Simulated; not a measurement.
# Si6Hf3Lu2, PBE: a self-consistent calculation at fixed positions

Program: an electronic-structure code (development build), plane waves with its own PAW datasets. The cell is a known structure type with other elements put in, at an estimated volume. It was generated, and needn't be a real material.

## Input

Lengths are in Å, energies in eV and positions fractional. Keys for the starting density, mixing and convergence are left out.

```yaml
crystal:
  lattice:
    - [4.536021, 5.127546, 0.0]
    - [4.536021, -5.127546, 0.0]
    - [0.0, 0.0, -4.088958]
  atoms:
    - { symbol: Si, position: [0.391, 0.077, 0.5] }
    - { symbol: Si, position: [0.609, 0.923, 0.5] }
    - { symbol: Si, position: [0.077, 0.391, 0.5] }
    - { symbol: Si, position: [0.923, 0.609, 0.5] }
    - { symbol: Hf, position: [0.0, 0.0, 0.5] }
    - { symbol: Si, position: [0.376, 0.376, 0.5] }
    - { symbol: Si, position: [0.624, 0.624, 0.5] }
    - { symbol: Hf, position: [0.223, 0.223, 0.0] }
    - { symbol: Hf, position: [0.777, 0.777, 0.0] }
    - { symbol: Lu, position: [0.2768, 0.7232, 0.0] }
    - { symbol: Lu, position: [0.7232, 0.2768, 0.0] }
kpoints:
  mp_grid: { grid: [3, 3, 5], shift: [0.0, 0.0, 0.5] }
magnetization:
  spin_polarized: false
scf:
  occupations: { method: fermi_dirac }
  lower_state_search: "off"
hamiltonian:
  pseudopotentials: { kind: paw }
  xc: pbe
basis:
  ecutwfc: 420
```

## Result

- Free energy: -80440.0180 eV per cell, -7312.7289 eV per atom (its zero depends on the PAW datasets)
- Energy extrapolated to zero smearing: -80439.9117 eV per cell
- Valence electrons: 152
- k-points at the start of the run: 12
- Spin: not polarised

Electrons near each atom are the smooth valence density's integral over a sphere (radii in Å: Si 1.40, Hf 1.40, Lu 1.40). The spheres may overlap, only waves up to 11 Å⁻¹ are summed, and the values aren't ionic charges.

| Atom | Electrons |
|---|---|
| Si 1 | 4.38 |
| Si 2 | 4.38 |
| Si 3 | 4.38 |
| Si 4 | 4.38 |
| Hf 5 | 24.33 |
| Si 6 | 4.46 |
| Si 7 | 4.46 |
| Hf 8 | 24.57 |
| Hf 9 | 24.57 |
| Lu 10 | 22.78 |
| Lu 11 | 22.78 |

Long-wave Fourier components of the smooth valence density, as its integral over the cell times exp(-iG·r), in electrons:

| h k l | d, Å | Re | Im |
|---|---|---|---|
| 0 1 0 | 6.795 | 20.4 | 0.00 |
| 1 0 0 | 6.795 | 20.4 | 0.00 |
| 1 -1 0 | 5.128 | 27.7 | 0.00 |
| 1 1 0 | 4.536 | 13.0 | 0.00 |
| 0 0 1 | 4.089 | 48.0 | 0.00 |
| 0 1 1 | 3.503 | -16.9 | 0.00 |
| 0 1 -1 | 3.503 | -16.9 | 0.00 |
| 1 0 1 | 3.503 | -16.9 | 0.00 |
| 1 0 -1 | 3.503 | -16.9 | 0.00 |
| 0 2 0 | 3.397 | -48.9 | 0.00 |
| 2 0 0 | 3.397 | -48.9 | 0.00 |
| 1 -2 0 | 3.199 | 39.0 | 0.00 |
| 2 -1 0 | 3.199 | 39.0 | 0.00 |
| 1 -1 1 | 3.197 | -15.9 | 0.00 |

This state isn't known to be the ground state.
